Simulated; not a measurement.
# Gd2Mo2C3, BLYP: a self-consistent calculation at fixed positions

Program: an electronic-structure code (development build), plane waves with its own PAW datasets. The cell is a slab in vacuum. It was generated, and needn't be a real material.

## Input

Lengths are in Å, energies in eV and positions fractional. Keys for the starting density, mixing and convergence are left out.

```yaml
crystal:
  lattice:
    - [3.453404, 0.0, 0.0]
    - [-1.777561, 6.06684, 0.0]
    - [0.0, 0.0, 15.682862]
  atoms:
    - { symbol: Gd, position: [0.339996, 0.89529, 0.10688], spin: 7.0 }
    - { symbol: Gd, position: [0.714353, 0.427596, 0.242798], spin: 7.0 }
    - { symbol: Mo, position: [0.243628, 0.374629, 0.053577], spin: 2.0 }
    - { symbol: Mo, position: [0.978973, 0.9598, 0.297858], spin: 2.0 }
    - { symbol: C, position: [0.408527, 0.804249, 0.271012] }
    - { symbol: C, position: [0.717391, 0.537953, 0.082543] }
    - { symbol: C, position: [0.060755, 0.143967, 0.190698] }
kpoints:
  mp_grid: { grid: [5, 3, 1], shift: [0.0, 0.0, 0.0] }
magnetization:
  spin_polarized: true
scf:
  occupations: { method: fermi_dirac }
  lower_state_search: "off"
hamiltonian:
  pseudopotentials: { kind: paw }
  xc: blyp
basis:
  ecutwfc: 420
```

## Result

- Free energy: -29396.9081 eV per cell, -4199.5583 eV per atom (its zero depends on the PAW datasets)
- Energy extrapolated to zero smearing: -29396.7783 eV per cell
- Valence electrons: 76
- k-points at the start of the run: 8
- Spin: collinear
- Total spin moment of the cell: about 13.7 μB

Electrons near each atom are the smooth valence density's integral over a sphere (radii in Å: Gd 1.40, Mo 1.40, C 1.06). The spheres may overlap, only waves up to 11 Å⁻¹ are summed, and the values aren't ionic charges. The spin moments are the program's own, from other spheres that don't overlap.

| Atom | Electrons | Spin moment, μB |
|---|---|---|
| Gd 1 | 15.74 | 6.79 |
| Gd 2 | 15.71 | 6.82 |
| Mo 3 | 12.94 | -0.14 |
| Mo 4 | 12.92 | 0.00 |
| C 5 | 3.80 | -0.02 |
| C 6 | 4.06 | 0.00 |
| C 7 | 3.73 | -0.04 |

Long-wave Fourier components of the smooth valence density, as its integral over the cell times exp(-iG·r), in electrons:

| h k l | d, Å | Re | Im |
|---|---|---|---|
| 0 0 1 | 15.683 | 27.7 | -55.4 |
| 0 0 2 | 7.841 | -17.6 | -22.9 |
| 0 1 0 | 6.067 | 1.43 | -1.50 |
| 0 1 1 | 5.658 | -4.46 | -6.00 |
| 0 1 -1 | 5.658 | -5.03 | 0.95 |
| 0 0 3 | 5.228 | 4.63 | -0.02 |
| 0 1 2 | 4.798 | -4.35 | 1.81 |
| 0 1 -2 | 4.798 | -3.40 | -3.71 |
| 0 1 3 | 3.960 | 3.85 | -4.94 |
| 0 1 -3 | 3.960 | -4.60 | 2.81 |
| 0 0 4 | 3.921 | 8.08 | -22.8 |
| 1 -1 0 | 3.329 | 2.32 | -9.17 |
| 1 0 0 | 3.314 | -0.30 | -5.79 |
| 0 1 4 | 3.293 | -10.1 | -13.9 |

This state isn't known to be the ground state.
